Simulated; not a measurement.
# F6Cs2MnRb, r2SCAN: a self-consistent calculation at fixed positions

Program: an electronic-structure code (development build), plane waves with its own PAW datasets. The cell is a known structure type with other elements put in, then strained and with its atoms displaced. It was generated, and needn't be a real material.

## Input

Lengths are in Å, energies in eV and positions fractional. Keys for the starting density, mixing and convergence are left out.

```yaml
crystal:
  lattice:
    - [0.065152, 6.187132, 0.0535]
    - [6.10253, 0.065152, -0.060606]
    - [3.128267, 3.086925, -4.586409]
  atoms:
    - { symbol: F, position: [0.223301, 0.246944, 0.548713] }
    - { symbol: F, position: [0.788692, 0.823472, 0.40723] }
    - { symbol: F, position: [0.201592, 0.196958, 0.000865] }
    - { symbol: F, position: [0.214539, 0.741632, 0.017531] }
    - { symbol: F, position: [0.802772, 0.772928, 0.002531] }
    - { symbol: F, position: [0.790004, 0.244234, 0.977648] }
    - { symbol: Cs, position: [0.228595, 0.739614, 0.505658] }
    - { symbol: Cs, position: [0.761862, 0.253261, 0.49056] }
    - { symbol: Mn, position: [0.001966, 0.01299, 0.001672] }
    - { symbol: Rb, position: [0.495186, 0.499181, 0.035541] }
kpoints:
  mp_grid: { grid: [4, 4, 4], shift: [0.0, 0.5, 0.0] }
magnetization:
  spin_polarized: false
scf:
  occupations: { method: fermi_dirac }
  lower_state_search: "off"
hamiltonian:
  pseudopotentials: { kind: paw }
  xc: r2scan
basis:
  ecutwfc: 500
```

## Result

- Free energy: -23421.1924 eV per cell, -2342.1192 eV per atom (its zero depends on the PAW datasets)
- Energy extrapolated to zero smearing: -23421.0161 eV per cell
- Valence electrons: 84
- k-points at the start of the run: 32
- Spin: not polarised

Electrons near each atom are the smooth valence density's integral over a sphere (radii in Å: F 0.96, Cs 1.40, Mn 1.40, Rb 1.40). The spheres may overlap, only waves up to 11 Å⁻¹ are summed, and the values aren't ionic charges.

| Atom | Electrons |
|---|---|
| F 1 | 6.74 |
| F 2 | 6.75 |
| F 3 | 6.82 |
| F 4 | 6.74 |
| F 5 | 6.75 |
| F 6 | 6.76 |
| Cs 7 | 6.71 |
| Cs 8 | 6.70 |
| Mn 9 | 15.78 |
| Rb 10 | 7.67 |

Long-wave Fourier components of the smooth valence density, as its integral over the cell times exp(-iG·r), in electrons:

| h k l | d, Å | Re | Im |
|---|---|---|---|
| 1 0 0 | 5.169 | 17.2 | -0.51 |
| 0 1 1 | 5.125 | 13.4 | 0.51 |
| 1 0 1 | 5.086 | 14.2 | 1.22 |
| 0 1 0 | 5.032 | 11.5 | -1.41 |
| 0 0 1 | 4.582 | 21.7 | -3.17 |
| 1 1 1 | 4.391 | 22.4 | -4.74 |
| 1 -1 0 | 4.298 | 20.4 | 2.56 |
| 1 -1 -1 | 3.176 | 11.7 | 1.12 |
| 1 1 2 | 3.173 | 12.8 | -2.55 |
| 1 1 0 | 3.167 | 13.0 | 1.71 |
| 1 -1 1 | 3.094 | 11.4 | -4.13 |
| 2 0 1 | 3.093 | 12.6 | 0.57 |
| 0 2 1 | 3.050 | 10.4 | -8.58 |
| 1 0 -1 | 2.758 | 6.01 | 0.07 |

This state isn't known to be the ground state.
